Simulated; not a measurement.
# F8Mn4, PBE: a self-consistent calculation at fixed positions

Program: an electronic-structure code (development build), plane waves with its own PAW datasets. The cell is disordered. It was generated, and needn't be a real material.

## Input

Lengths are in Å, energies in eV and positions fractional. Keys for the starting density, mixing and convergence are left out.

```yaml
crystal:
  lattice:
    - [5.150463, -0.354569, 0.065423]
    - [-0.718272, 5.610373, 0.150739]
    - [0.163805, 0.471031, 5.479149]
  atoms:
    - { symbol: F, position: [0.961524, 0.848573, 0.430255] }
    - { symbol: F, position: [0.710291, 0.55061, 0.923583] }
    - { symbol: F, position: [0.04759, 0.589503, 0.210305] }
    - { symbol: F, position: [0.370233, 0.617275, 0.043441] }
    - { symbol: Mn, position: [0.593034, 0.460211, 0.391193] }
    - { symbol: Mn, position: [0.09405, 0.512586, 0.670115] }
    - { symbol: Mn, position: [0.843123, 0.141273, 0.086149] }
    - { symbol: Mn, position: [0.559552, 0.905246, 0.681376] }
    - { symbol: F, position: [0.975502, 0.844761, 0.852029] }
    - { symbol: F, position: [0.960541, 0.152335, 0.498305] }
    - { symbol: F, position: [0.223172, 0.127783, 0.79746] }
    - { symbol: F, position: [0.413629, 0.304373, 0.016931] }
kpoints:
  mp_grid: { grid: [4, 3, 4], shift: [0.5, 0.0, 0.5] }
magnetization:
  spin_polarized: false
scf:
  occupations: { method: fermi_dirac }
  lower_state_search: "off"
hamiltonian:
  pseudopotentials: { kind: paw }
  xc: pbe
basis:
  ecutwfc: 420
```

## Result

- Free energy: -22032.6513 eV per cell, -1836.0543 eV per atom (its zero depends on the PAW datasets)
- Energy extrapolated to zero smearing: -22032.0665 eV per cell
- Valence electrons: 116
- k-points at the start of the run: 24
- Spin: not polarised

Electrons near each atom are the smooth valence density's integral over a sphere (radii in Å: F 0.96, Mn 1.40). The spheres may overlap, only waves up to 11 Å⁻¹ are summed, and the values aren't ionic charges.

| Atom | Electrons |
|---|---|
| F 1 | 6.60 |
| F 2 | 6.58 |
| F 3 | 6.55 |
| F 4 | 6.58 |
| Mn 5 | 13.65 |
| Mn 6 | 13.71 |
| Mn 7 | 13.61 |
| Mn 8 | 13.66 |
| F 9 | 6.58 |
| F 10 | 6.61 |
| F 11 | 6.58 |
| F 12 | 6.58 |

Long-wave Fourier components of the smooth valence density, as its integral over the cell times exp(-iG·r), in electrons:

| h k l | d, Å | Re | Im |
|---|---|---|---|
| 0 1 0 | 5.512 | -9.66 | -0.50 |
| 0 0 1 | 5.460 | 2.80 | 11.1 |
| 1 0 0 | 5.056 | 9.66 | 9.32 |
| 1 -1 0 | 4.163 | 5.43 | 7.53 |
| 0 1 1 | 4.128 | -7.71 | 5.07 |
| 1 0 1 | 3.824 | 7.05 | -1.87 |
| 0 1 -1 | 3.670 | 8.71 | -16.2 |
| 1 0 -1 | 3.606 | -13.4 | -1.73 |
| 1 1 0 | 3.403 | 8.02 | 8.69 |
| 1 -1 -1 | 3.376 | 8.13 | 5.48 |
| 1 -1 1 | 3.248 | -3.66 | -4.09 |
| 1 1 1 | 3.045 | 11.0 | -24.0 |
| 0 2 0 | 2.756 | 17.0 | -7.30 |
| 1 1 -1 | 2.753 | 2.13 | 30.0 |

This state isn't known to be the ground state.
